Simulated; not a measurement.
# Ni2Ga2Hf, HSE06: a self-consistent calculation at fixed positions

Program: an electronic-structure code (development build), plane waves with its own PAW datasets. The cell is a known structure type with other elements put in, at an estimated volume. It was generated, and needn't be a real material.

## Input

Lengths are in Å, energies in eV and positions fractional. Keys for the starting density, mixing and convergence are left out.

```yaml
crystal:
  lattice:
    - [0.0, 3.825338, 0.0]
    - [3.825338, 0.0, 0.0]
    - [1.912669, 1.912669, -4.935095]
  atoms:
    - { symbol: Ni, position: [0.75, 0.25, 0.5] }
    - { symbol: Ni, position: [0.25, 0.75, 0.5] }
    - { symbol: Ga, position: [0.375, 0.375, 0.25] }
    - { symbol: Ga, position: [0.625, 0.625, 0.75] }
    - { symbol: Hf, position: [0.0, 0.0, 0.0] }
kpoints:
  mp_grid: { grid: [3, 3, 3], shift: [0, 0, 0] }
magnetization:
  spin_polarized: false
scf:
  occupations: { method: fermi_dirac, width: 0.0399 }
hamiltonian:
  pseudopotentials: { kind: paw }
  xc: hse06
basis:
  ecutwfc: 420
```

## Result

The hybrid ran on the mesh above. Its free energy and density were then corrected to a 5×5×4 mesh, by adding the change that a PBE run showed between the two meshes.

- Free energy: -34965.6816 eV per cell, -6993.1363 eV per atom (its zero depends on the PAW datasets)
- Valence electrons: 88
- k-points at the start of the run: 6
- Spin: not polarised

Electrons near each atom are the smooth valence density's integral over a sphere (radii in Å: Ni 1.38, Ga 1.40, Hf 1.40). The spheres may overlap, only waves up to 11 Å⁻¹ are summed, and the values aren't ionic charges.

| Atom | Electrons |
|---|---|
| Ni 1 | 18.07 |
| Ni 2 | 18.07 |
| Ga 3 | 12.68 |
| Ga 4 | 12.68 |
| Hf 5 | 23.74 |

Long-wave Fourier components of the smooth valence density, as its integral over the cell times exp(-iG·r), in electrons:

| h k l | d, Å | Re | Im |
|---|---|---|---|
| 0 0 1 | 4.935 | -10.4 | 0.00 |
| 0 1 0 | 3.567 | 5.08 | 0.00 |
| 0 1 1 | 3.567 | 5.08 | 0.00 |
| 1 0 0 | 3.567 | 5.08 | 0.00 |
| 1 0 1 | 3.567 | 5.08 | 0.00 |
| 1 1 1 | 2.705 | 7.17 | 0.00 |
| 1 -1 0 | 2.705 | 7.16 | 0.00 |
| 0 1 2 | 2.494 | 26.6 | 0.00 |
| 0 1 -1 | 2.494 | 26.5 | 0.00 |
| 1 0 2 | 2.494 | 26.6 | 0.00 |
| 1 0 -1 | 2.494 | 26.5 | 0.00 |
| 0 0 2 | 2.467 | 23.2 | 0.00 |
| 1 1 0 | 2.372 | 38.3 | 0.00 |
| 1 1 2 | 2.372 | 38.3 | 0.00 |

This state isn't known to be the ground state.
